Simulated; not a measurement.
# Hg2Ag4I4S2, PBE: a self-consistent calculation at fixed positions

Program: an electronic-structure code (development build), plane waves with its own PAW datasets. The cell is a crystal's, with a point defect. It was generated, and needn't be a real material.

## Input

Lengths are in Å, energies in eV and positions fractional. Keys for the starting density, mixing and convergence are left out.

```yaml
crystal:
  lattice:
    - [-0.010898, 7.424905, 0.038294]
    - [6.807884, -3.72255, -0.06701]
    - [0.049116, -0.036414, -7.074406]
  atoms:
    - { symbol: Hg, position: [0.035008, 0.977919, 0.102625] }
    - { symbol: Hg, position: [0.963669, 0.979655, 0.595] }
    - { symbol: Ag, position: [0.53221, 0.730571, 0.242515] }
    - { symbol: Ag, position: [0.526699, 0.343653, 0.728057] }
    - { symbol: Ag, position: [0.836299, 0.350837, 0.240153] }
    - { symbol: I, position: [0.191243, 0.654327, 0.721658] }
    - { symbol: Ag, position: [0.404925, 0.276449, 0.316673] }
    - { symbol: I, position: [0.578373, 0.705579, 0.82926] }
    - { symbol: I, position: [0.110683, 0.671219, 0.343026] }
    - { symbol: I, position: [0.865317, 0.297381, 0.839909] }
    - { symbol: S, position: [0.774477, 0.006741, 0.326067] }
    - { symbol: S, position: [0.290474, 0.056672, 0.829116] }
kpoints:
  mp_grid: { grid: [3, 3, 3], shift: [0.5, 0.0, 0.0] }
magnetization:
  spin_polarized: false
scf:
  occupations: { method: fermi_dirac }
  lower_state_search: "off"
hamiltonian:
  pseudopotentials: { kind: paw }
  xc: pbe
basis:
  ecutwfc: 420
```

## Result

- Free energy: -89839.2867 eV per cell, -7486.6072 eV per atom (its zero depends on the PAW datasets)
- Energy extrapolated to zero smearing: -89839.1883 eV per cell
- Valence electrons: 196
- k-points at the start of the run: 14
- Spin: not polarised

Electrons near each atom are the smooth valence density's integral over a sphere (radii in Å: Hg 1.40, Ag 1.40, I 1.40, S 1.32). The spheres may overlap, only waves up to 11 Å⁻¹ are summed, and the values aren't ionic charges.

| Atom | Electrons |
|---|---|
| Hg 1 | 18.50 |
| Hg 2 | 18.52 |
| Ag 3 | 18.17 |
| Ag 4 | 18.19 |
| Ag 5 | 18.10 |
| I 6 | 15.16 |
| Ag 7 | 17.89 |
| I 8 | 15.12 |
| I 9 | 15.20 |
| I 10 | 15.11 |
| S 11 | 5.56 |
| S 12 | 5.34 |

Long-wave Fourier components of the smooth valence density, as the integral over the cell of the density times exp(-iG·r), in electrons:

| h k l | d, Å | Re | Im |
|---|---|---|---|
| 0 0 1 | 7.074 | -3.67 | -5.83 |
| 0 1 0 | 6.802 | -3.58 | 0.15 |
| 1 -1 0 | 6.525 | 11.3 | -3.22 |
| 1 0 0 | 6.509 | 8.61 | 6.39 |
| 0 1 1 | 4.938 | 3.67 | -6.29 |
| 0 1 -1 | 4.869 | 0.56 | 3.05 |
| 1 -1 -1 | 4.834 | -0.47 | 4.69 |
| 1 0 -1 | 4.795 | -1.65 | 14.9 |
| 1 0 1 | 4.784 | -1.02 | 4.80 |
| 1 -1 1 | 4.759 | 0.05 | 9.57 |
| 1 -2 0 | 3.875 | 84.0 | -2.55 |
| 1 1 0 | 3.865 | 48.5 | 0.17 |
| 2 -1 0 | 3.712 | -47.1 | -3.29 |
| 0 0 2 | 3.537 | -71.6 | 9.06 |

This state isn't known to be the ground state.
